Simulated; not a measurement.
# Rh3Ho3Sn3, r2SCAN: a self-consistent calculation at fixed positions

Program: an electronic-structure code (development build), plane waves with its own PAW datasets. The cell is a known structure type with other elements put in, then strained and with its atoms displaced. It was generated, and needn't be a real material.

## Input

Lengths are in Å, energies in eV and positions fractional. Keys for the starting density, mixing and convergence are left out.

```yaml
crystal:
  lattice:
    - [7.461664, -0.296579, -0.114885]
    - [-3.987678, 6.703009, 0.140637]
    - [-0.059305, 0.04959, 3.832031]
  atoms:
    - { symbol: Rh, position: [0.331337, 0.66547, 0.000325] }
    - { symbol: Rh, position: [0.684433, 0.346105, 0.973602] }
    - { symbol: Ho, position: [0.408834, 0.00501, 0.526223] }
    - { symbol: Ho, position: [0.594865, 0.588014, 0.525448] }
    - { symbol: Ho, position: [0.003961, 0.423593, 0.484601] }
    - { symbol: Sn, position: [0.754436, 0.018901, 0.012216] }
    - { symbol: Sn, position: [0.245293, 0.224276, 0.958169] }
    - { symbol: Sn, position: [0.010182, 0.732533, 0.026624] }
    - { symbol: Rh, position: [0.984826, 0.993384, 0.496332] }
kpoints:
  mp_grid: { grid: [3, 3, 5], shift: [0.5, 0.5, 0.5] }
magnetization:
  spin_polarized: false
scf:
  occupations: { method: fermi_dirac }
  lower_state_search: standard
hamiltonian:
  pseudopotentials: { kind: paw }
  xc: r2scan
basis:
  ecutwfc: 500
```

## Result

- Free energy: -71352.6121 eV per cell, -7928.0680 eV per atom (its zero depends on the PAW datasets)
- Energy extrapolated to zero smearing: -71352.0479 eV per cell
- Valence electrons: 156
- k-points at the start of the run: 23
- Spin: not polarised

Electrons near each atom are the smooth valence density's integral over a sphere (radii in Å: Rh 1.40, Ho 1.40, Sn 1.40). The spheres may overlap, only waves up to 11 Å⁻¹ are summed, and the values aren't ionic charges.

| Atom | Electrons |
|---|---|
| Rh 1 | 16.32 |
| Rh 2 | 16.40 |
| Ho 3 | 18.97 |
| Ho 4 | 18.95 |
| Ho 5 | 19.03 |
| Sn 6 | 12.43 |
| Sn 7 | 12.44 |
| Sn 8 | 12.47 |
| Rh 9 | 16.52 |

Long-wave Fourier components of the smooth valence density, as its integral over the cell times exp(-iG·r), in electrons:

| h k l | d, Å | Re | Im |
|---|---|---|---|
| 1 -1 0 | 6.697 | -4.76 | -2.85 |
| 0 1 0 | 6.538 | -2.24 | 0.48 |
| 1 0 0 | 6.261 | 1.97 | 1.23 |
| 1 -2 0 | 3.896 | 12.2 | -7.48 |
| 0 0 1 | 3.830 | -4.84 | 5.52 |
| 2 -1 0 | 3.721 | 4.79 | 12.0 |
| 1 1 0 | 3.639 | 7.97 | -11.9 |
| 1 -1 -1 | 3.381 | -10.9 | -2.47 |
| 2 -2 0 | 3.349 | 19.5 | 0.68 |
| 0 1 1 | 3.340 | -0.79 | -0.96 |
| 1 0 -1 | 3.287 | -4.43 | 6.78 |
| 0 1 -1 | 3.271 | -7.75 | -1.25 |
| 1 -1 1 | 3.271 | -4.06 | 3.34 |
| 0 2 0 | 3.269 | 22.4 | -7.05 |

This state isn't known to be the ground state.
